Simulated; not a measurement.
# Ag6Se4Rb2, a composed functional: a self-consistent calculation at fixed positions

Program: an electronic-structure code (development build), plane waves with its own PAW datasets. The cell matches entry 1510035 of the Crystallography Open Database, at 1.025 times its volume per atom.

## Input

Lengths are in Å, energies in eV and positions fractional. Keys for the starting density, mixing and convergence are left out.

```yaml
crystal:
  lattice:
    - [8.39649588, 2.22189008, 0.0]
    - [8.39649588, -2.22189008, 0.0]
    - [3.61991118, 0.0, -8.16109754]
  atoms:
    - { symbol: Ag, position: [0.0568, 0.0568, 0.601] }
    - { symbol: Ag, position: [0.9432, 0.9432, 0.399] }
    - { symbol: Se, position: [0.5192, 0.5192, 0.7801] }
    - { symbol: Se, position: [0.4808, 0.4808, 0.2199] }
    - { symbol: Ag, position: [0.5922, 0.5922, 0.3559] }
    - { symbol: Ag, position: [0.4078, 0.4078, 0.6441] }
    - { symbol: Ag, position: [0.6891, 0.6891, 0.5587] }
    - { symbol: Ag, position: [0.3109, 0.3109, 0.4413] }
    - { symbol: Se, position: [0.1993, 0.1993, 0.3029] }
    - { symbol: Se, position: [0.8007, 0.8007, 0.6971] }
    - { symbol: Rb, position: [0.1358, 0.1358, 0.9531] }
    - { symbol: Rb, position: [0.8642, 0.8642, 0.0469] }
kpoints:
  mp_grid: { grid: [4, 4, 3], shift: [0.5, 0.5, 0.5] }
magnetization:
  spin_polarized: false
scf:
  occupations: { method: fermi_dirac }
  lower_state_search: "off"
hamiltonian:
  pseudopotentials: { kind: paw }
  xc: { exchange: r2scan, correlation: pbe }
basis:
  ecutwfc: 500
```

## Result

- Free energy: -74093.6632 eV per cell, -6174.4719 eV per atom (its zero depends on the PAW datasets)
- Energy extrapolated to zero smearing: -74093.6619 eV per cell
- Valence electrons: 196
- k-points at the start of the run: 16
- Spin: not polarised

Electrons near each atom are the smooth valence density's integral over a sphere (radii in Å: Ag 1.40, Se 1.40, Rb 1.40). The spheres may overlap, only waves up to 11 Å⁻¹ are summed, and the values aren't ionic charges.

| Atom | Electrons |
|---|---|
| Ag 1 | 18.04 |
| Ag 2 | 18.04 |
| Se 3 | 15.09 |
| Se 4 | 15.09 |
| Ag 5 | 18.02 |
| Ag 6 | 18.02 |
| Ag 7 | 18.03 |
| Ag 8 | 18.03 |
| Se 9 | 15.04 |
| Se 10 | 15.04 |
| Rb 11 | 7.47 |
| Rb 12 | 7.47 |

Long-wave Fourier components of the smooth valence density, as its integral over the cell times exp(-iG·r), in electrons:

| h k l | d, Å | Re | Im |
|---|---|---|---|
| 0 0 1 | 8.161 | -73.3 | 0.00 |
| 1 1 0 | 7.675 | 18.4 | 0.00 |
| 1 1 1 | 7.247 | -3.42 | 0.00 |
| 1 1 -1 | 4.718 | 12.6 | 0.00 |
| 1 1 2 | 4.422 | -8.56 | 0.00 |
| 0 1 0 | 4.269 | -18.5 | 0.00 |
| 1 0 0 | 4.269 | -18.5 | 0.00 |
| 2 2 1 | 4.188 | 23.1 | 0.00 |
| 0 0 2 | 4.080 | -10.8 | 0.00 |
| 0 1 1 | 3.971 | -11.5 | 0.00 |
| 1 0 1 | 3.971 | -11.5 | 0.00 |
| 2 2 0 | 3.838 | 4.71 | 0.00 |
| 2 2 2 | 3.623 | -26.4 | 0.00 |
| 0 1 -1 | 3.619 | 16.4 | 0.00 |

This state isn't known to be the ground state.
